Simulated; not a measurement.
# SrHGeGa, HSE06 with spin-orbit coupling: a self-consistent calculation at fixed positions

Program: an electronic-structure code (development build), plane waves with its own PAW datasets. The cell is strained, with displaced atoms. It was generated, and needn't be a real material.

## Input

Lengths are in Å, energies in eV and positions fractional. Keys for the starting density, mixing and convergence are left out.

```yaml
crystal:
  lattice:
    - [4.271169, 0.163877, -0.022108]
    - [-1.993663, 3.447266, 0.035182]
    - [-0.02602, 0.03279, 5.235833]
  atoms:
    - { symbol: Sr, position: [0.02993, 0.04061, 0.994526] }
    - { symbol: H, position: [0.666614, 0.328382, 0.852626] }
    - { symbol: Ge, position: [0.308196, 0.648388, 0.472196] }
    - { symbol: Ga, position: [0.667542, 0.300162, 0.566559] }
kpoints:
  mp_grid: { grid: [3, 3, 2], shift: [0, 0, 0] }
magnetization:
  noncollinear: true
  spin_orbit: true
scf:
  occupations: { method: fermi_dirac }
hamiltonian:
  pseudopotentials: { kind: paw_fr }
  xc: hse06
basis:
  ecutwfc: 420
```

## Result

The hybrid ran on the mesh above. Its free energy and density were then corrected to a 5×5×4 mesh, by adding the change that a PBE run showed between the two meshes.

- Free energy: -11641.3537 eV per cell, -2910.3384 eV per atom (its zero depends on the PAW datasets)
- Valence electrons: 38
- k-points at the start of the run: 10
- Spin: spinor wavefunctions, with every site's spin moment under 0.01 μB

Electrons near each atom are the smooth valence density's integral over a sphere (radii in Å: Sr 1.40, H 0.66, Ge 1.40, Ga 1.40). The spheres may overlap, only waves up to 11 Å⁻¹ are summed, and the values aren't ionic charges.

| Atom | Electrons |
|---|---|
| Sr 1 | 8.01 |
| H 2 | 0.76 |
| Ge 3 | 13.11 |
| Ga 4 | 12.44 |

Long-wave Fourier components of the smooth valence density, as its integral over the cell times exp(-iG·r), in electrons:

| h k l | d, Å | Re | Im |
|---|---|---|---|
| 0 0 1 | 5.235 | -14.5 | 3.42 |
| 1 0 0 | 3.779 | -3.72 | -1.86 |
| 1 -1 0 | 3.525 | -7.32 | 1.37 |
| 0 1 0 | 3.521 | -4.53 | -2.91 |
| 1 0 -1 | 3.068 | 17.4 | 2.63 |
| 1 0 1 | 3.061 | 6.67 | -0.10 |
| 1 -1 -1 | 2.946 | 10.2 | -0.25 |
| 0 1 1 | 2.940 | 17.7 | -1.53 |
| 0 1 -1 | 2.903 | 6.81 | -1.03 |
| 1 -1 1 | 2.903 | 19.2 | -3.62 |
| 0 0 2 | 2.618 | 17.5 | -2.30 |
| 1 0 -2 | 2.154 | -8.96 | -4.76 |
| 1 0 2 | 2.150 | 4.49 | -1.38 |
| 2 -1 0 | 2.131 | 17.8 | -0.42 |

This state isn't known to be the ground state.
